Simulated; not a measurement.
# PdCs2Cl6, a composed functional: a self-consistent calculation at fixed positions

Program: an electronic-structure code (development build), plane waves with its own PAW datasets. The cell is a known structure type with other elements put in, then strained and with its atoms displaced. It was generated, and needn't be a real material.

## Input

Lengths are in Å, energies in eV and positions fractional. Keys for the starting density, mixing and convergence are left out.

```yaml
crystal:
  lattice:
    - [0.025267, 4.995977, 4.953071]
    - [5.000466, 0.047004, 4.931333]
    - [4.987653, 4.961427, 0.059817]
  atoms:
    - { symbol: Pd, position: [0.001664, 0.005907, 0.996656] }
    - { symbol: Cs, position: [0.256995, 0.253091, 0.236282] }
    - { symbol: Cs, position: [0.758481, 0.747112, 0.740216] }
    - { symbol: Cl, position: [0.770798, 0.225978, 0.235785] }
    - { symbol: Cl, position: [0.22848, 0.77156, 0.221205] }
    - { symbol: Cl, position: [0.234135, 0.781714, 0.760492] }
    - { symbol: Cl, position: [0.768979, 0.216965, 0.772972] }
    - { symbol: Cl, position: [0.226978, 0.230657, 0.77096] }
    - { symbol: Cl, position: [0.76764, 0.768511, 0.232818] }
kpoints:
  mp_grid: { grid: [3, 3, 3], shift: [0.5, 0.0, 0.5] }
magnetization:
  spin_polarized: false
scf:
  occupations: { method: fermi_dirac }
  lower_state_search: "off"
hamiltonian:
  pseudopotentials: { kind: paw }
  xc: { exchange: { b88: 0.25, rpw86: 0.75 }, correlation: pbe }
basis:
  ecutwfc: 420
```

## Result

- Free energy: -25009.0225 eV per cell, -2778.7803 eV per atom (its zero depends on the PAW datasets)
- Energy extrapolated to zero smearing: -25009.0222 eV per cell
- Valence electrons: 78
- k-points at the start of the run: 14
- Spin: not polarised

Electrons near each atom are the smooth valence density's integral over a sphere (radii in Å: Pd 1.40, Cs 1.40, Cl 1.28). The spheres may overlap, only waves up to 11 Å⁻¹ are summed, and the values aren't ionic charges.

| Atom | Electrons |
|---|---|
| Pd 1 | 17.76 |
| Cs 2 | 6.69 |
| Cs 3 | 6.69 |
| Cl 4 | 6.24 |
| Cl 5 | 6.27 |
| Cl 6 | 6.24 |
| Cl 7 | 6.26 |
| Cl 8 | 6.29 |
| Cl 9 | 6.23 |

Long-wave Fourier components of the smooth valence density, as the integral over the cell of the density times exp(-iG·r), in electrons:

| h k l | d, Å | Re | Im |
|---|---|---|---|
| 1 1 1 | 5.766 | 20.1 | -0.33 |
| 1 0 0 | 5.727 | 19.9 | -0.12 |
| 0 1 0 | 5.693 | 20.7 | -0.54 |
| 0 0 1 | 5.673 | 19.9 | 0.35 |
| 0 1 1 | 4.981 | 14.6 | -0.47 |
| 1 0 1 | 4.955 | 14.6 | -0.40 |
| 1 1 0 | 4.912 | 14.4 | -0.31 |
| 2 1 1 | 3.517 | 12.5 | -1.82 |
| 1 1 2 | 3.517 | 12.5 | 0.14 |
| 1 2 1 | 3.511 | 12.6 | 0.53 |
| 1 -1 0 | 3.509 | 12.7 | 0.24 |
| 1 0 -1 | 3.484 | 12.2 | -1.45 |
| 0 1 -1 | 3.460 | 12.4 | -1.86 |
| 1 2 2 | 3.011 | 10.4 | -0.29 |

This state isn't known to be the ground state.
